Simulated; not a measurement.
# Ni2TiGa, PBE: a self-consistent calculation at fixed positions

Program: an electronic-structure code (development build), plane waves with its own PAW datasets. The cell matches entry 1522461 of the Crystallography Open Database, at 0.979 times its volume per atom.

## Input

Lengths are in Å, energies in eV and positions fractional. Keys for the starting density, mixing and convergence are left out.

```yaml
crystal:
  lattice:
    - [0.0, 2.918956, 2.918956]
    - [2.918956, 0.0, 2.918956]
    - [2.918956, 2.918956, 0.0]
  atoms:
    - { symbol: Ni, position: [0.25, 0.25, 0.25] }
    - { symbol: Ni, position: [0.75, 0.75, 0.75] }
    - { symbol: Ti, position: [0.5, 0.5, 0.5] }
    - { symbol: Ga, position: [0.0, 0.0, 0.0] }
kpoints:
  mp_grid: { grid: [5, 5, 5], shift: [0.0, 0.0, 0.0] }
magnetization:
  spin_polarized: false
scf:
  occupations: { method: fermi_dirac }
  lower_state_search: "off"
hamiltonian:
  pseudopotentials: { kind: paw }
  xc: pbe
basis:
  ecutwfc: 420
```

## Result

- Free energy: -17964.3175 eV per cell, -4491.0794 eV per atom (its zero depends on the PAW datasets)
- Energy extrapolated to zero smearing: -17964.2607 eV per cell
- Valence electrons: 61
- k-points at the start of the run: 10
- Spin: not polarised

Electrons near each atom are the smooth valence density's integral over a sphere (radii in Å: Ni 1.38, Ti 1.40, Ga 1.40). The spheres may overlap, only waves up to 11 Å⁻¹ are summed, and the values aren't ionic charges.

| Atom | Electrons |
|---|---|
| Ni 1 | 18.07 |
| Ni 2 | 18.07 |
| Ti 3 | 11.34 |
| Ga 4 | 12.62 |

Long-wave Fourier components of the smooth valence density, as its integral over the cell times exp(-iG·r), in electrons:

| h k l | d, Å | Re | Im |
|---|---|---|---|
| 0 0 1 | 3.370 | 1.71 | 0.00 |
| 0 1 0 | 3.370 | 1.71 | 0.00 |
| 1 0 0 | 3.370 | 1.71 | 0.00 |
| 1 1 1 | 3.370 | 1.71 | 0.00 |
| 0 1 1 | 2.919 | -10.8 | 0.00 |
| 1 0 1 | 2.919 | -10.8 | 0.00 |
| 1 1 0 | 2.919 | -10.8 | 0.00 |
| 0 1 -1 | 2.064 | 33.5 | 0.00 |
| 1 0 -1 | 2.064 | 33.5 | 0.00 |
| 1 1 2 | 2.064 | 33.5 | 0.00 |
| 1 2 1 | 2.064 | 33.5 | 0.00 |
| 1 -1 0 | 2.064 | 33.5 | 0.00 |
| 2 1 1 | 2.064 | 33.5 | 0.00 |
| 0 1 2 | 1.760 | 2.22 | 0.00 |

This state isn't known to be the ground state.
